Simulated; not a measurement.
# As3Ho, PBE: a self-consistent calculation at fixed positions

Program: an electronic-structure code (development build), plane waves with its own PAW datasets. The cell is a known structure type with other elements put in, at an estimated volume. It was generated, and needn't be a real material.

## Input

Lengths are in Å, energies in eV and positions fractional. Keys for the starting density, mixing and convergence are left out.

```yaml
crystal:
  lattice:
    - [4.368971, 0.0, 0.0]
    - [0.0, 4.368971, 0.0]
    - [0.0, 0.0, 4.368971]
  atoms:
    - { symbol: As, position: [0.0, 0.5, 0.5] }
    - { symbol: As, position: [0.5, 0.0, 0.5] }
    - { symbol: As, position: [0.5, 0.5, 0.0] }
    - { symbol: Ho, position: [0.0, 0.0, 0.0] }
kpoints:
  mp_grid: { grid: [4, 4, 4], shift: [0.0, 0.0, 0.0] }
magnetization:
  spin_polarized: false
scf:
  occupations: { method: tetrahedron }
  lower_state_search: "off"
hamiltonian:
  pseudopotentials: { kind: paw }
  xc: pbe
basis:
  ecutwfc: 420
```

## Result

- Free energy: -25887.2965 eV per cell, -6471.8241 eV per atom (its zero depends on the PAW datasets)
- Valence electrons: 66
- k-points at the start of the run: 10
- Spin: not polarised

Electrons near each atom are the smooth valence density's integral over a sphere (radii in Å: As 1.40, Ho 1.40). The spheres may overlap, only waves up to 11 Å⁻¹ are summed, and the values aren't ionic charges.

| Atom | Electrons |
|---|---|
| As 1 | 13.85 |
| As 2 | 13.85 |
| As 3 | 13.85 |
| Ho 4 | 18.98 |

Long-wave Fourier components of the smooth valence density, as its integral over the cell times exp(-iG·r), in electrons:

| h k l | d, Å | Re | Im |
|---|---|---|---|
| 0 0 1 | 4.369 | 4.48 | 0.00 |
| 0 1 0 | 4.369 | 4.48 | 0.00 |
| 1 0 0 | 4.369 | 4.48 | 0.00 |
| 0 1 1 | 3.089 | 3.59 | 0.00 |
| 0 1 -1 | 3.089 | 3.59 | 0.00 |
| 1 0 1 | 3.089 | 3.59 | 0.00 |
| 1 0 -1 | 3.089 | 3.59 | 0.00 |
| 1 1 0 | 3.089 | 3.59 | 0.00 |
| 1 -1 0 | 3.089 | 3.59 | 0.00 |
| 1 1 1 | 2.522 | 38.3 | 0.00 |
| 1 1 -1 | 2.522 | 38.3 | 0.00 |
| 1 -1 1 | 2.522 | 38.3 | 0.00 |
| 1 -1 -1 | 2.522 | 38.3 | 0.00 |
| 0 0 2 | 2.184 | 33.7 | 0.00 |

This state isn't known to be the ground state.
